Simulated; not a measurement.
# Se2Na2Cu2, B3LYP: a self-consistent calculation at fixed positions

Program: an electronic-structure code (development build), plane waves with its own PAW datasets. The cell is strained, with displaced atoms. It was generated, and needn't be a real material.

## Input

Lengths are in Å, energies in eV and positions fractional. Keys for the starting density, mixing and convergence are left out.

```yaml
crystal:
  lattice:
    - [4.058351, -0.027912, 0.008778]
    - [-0.027912, 3.995151, -0.018797]
    - [0.014601, -0.031267, 6.914948]
  atoms:
    - { symbol: Se, position: [0.230301, 0.246247, 0.736621], spin: 0.0 }
    - { symbol: Se, position: [0.732794, 0.760394, 0.262852], spin: 0.0 }
    - { symbol: Na, position: [0.301364, 0.237739, 0.145128], spin: 0.0 }
    - { symbol: Na, position: [0.773824, 0.756927, 0.861917], spin: 0.0 }
    - { symbol: Cu, position: [0.780797, 0.267555, 0.488174], spin: 1.0 }
    - { symbol: Cu, position: [0.24751, 0.769357, 0.488722], spin: 1.0 }
kpoints:
  mp_grid: { grid: [3, 3, 2], shift: [0, 0, 0] }
magnetization:
  spin_polarized: true
scf:
  occupations: { method: methfessel_paxton, width: 0.1366 }
hamiltonian:
  pseudopotentials: { kind: paw }
  xc: b3lyp
basis:
  ecutwfc: 420
```

## Result

The hybrid ran on the mesh above. Its free energy and density were then corrected to a 5×5×3 mesh, by adding the change that a BLYP run showed between the two meshes.

- Free energy: -27206.5363 eV per cell, -4534.4227 eV per atom (its zero depends on the PAW datasets)
- Valence electrons: 88
- k-points at the start of the run: 10
- Spin: collinear, with every site's spin moment under 0.01 μB

Electrons near each atom are the smooth valence density's integral over a sphere (radii in Å: Se 1.40, Na 1.40, Cu 1.40). The spheres may overlap, only waves up to 11 Å⁻¹ are summed, and the values aren't ionic charges.

| Atom | Electrons |
|---|---|
| Se 1 | 15.13 |
| Se 2 | 15.19 |
| Na 3 | 8.37 |
| Na 4 | 8.33 |
| Cu 5 | 18.44 |
| Cu 6 | 18.43 |

Long-wave Fourier components of the smooth valence density, as the integral over the cell of the density times exp(-iG·r), in electrons:

| h k l | d, Å | Re | Im |
|---|---|---|---|
| 0 0 1 | 6.915 | -27.8 | -2.81 |
| 1 0 0 | 4.058 | 2.36 | 0.01 |
| 0 1 0 | 3.995 | 2.21 | -0.04 |
| 1 0 1 | 3.506 | 9.28 | 5.88 |
| 1 0 -1 | 3.494 | -17.1 | -4.36 |
| 0 1 -1 | 3.473 | -12.6 | 1.02 |
| 0 0 2 | 3.457 | 4.09 | 4.55 |
| 0 1 1 | 3.445 | 13.0 | -0.38 |
| 1 -1 0 | 2.867 | 4.99 | -1.11 |
| 1 1 0 | 2.827 | -5.75 | -4.96 |
| 1 -1 1 | 2.657 | 32.7 | 0.86 |
| 1 -1 -1 | 2.639 | 34.1 | -3.68 |
| 1 0 2 | 2.637 | -12.1 | 3.11 |
| 1 0 -2 | 2.626 | 18.1 | -2.75 |

This state isn't known to be the ground state.
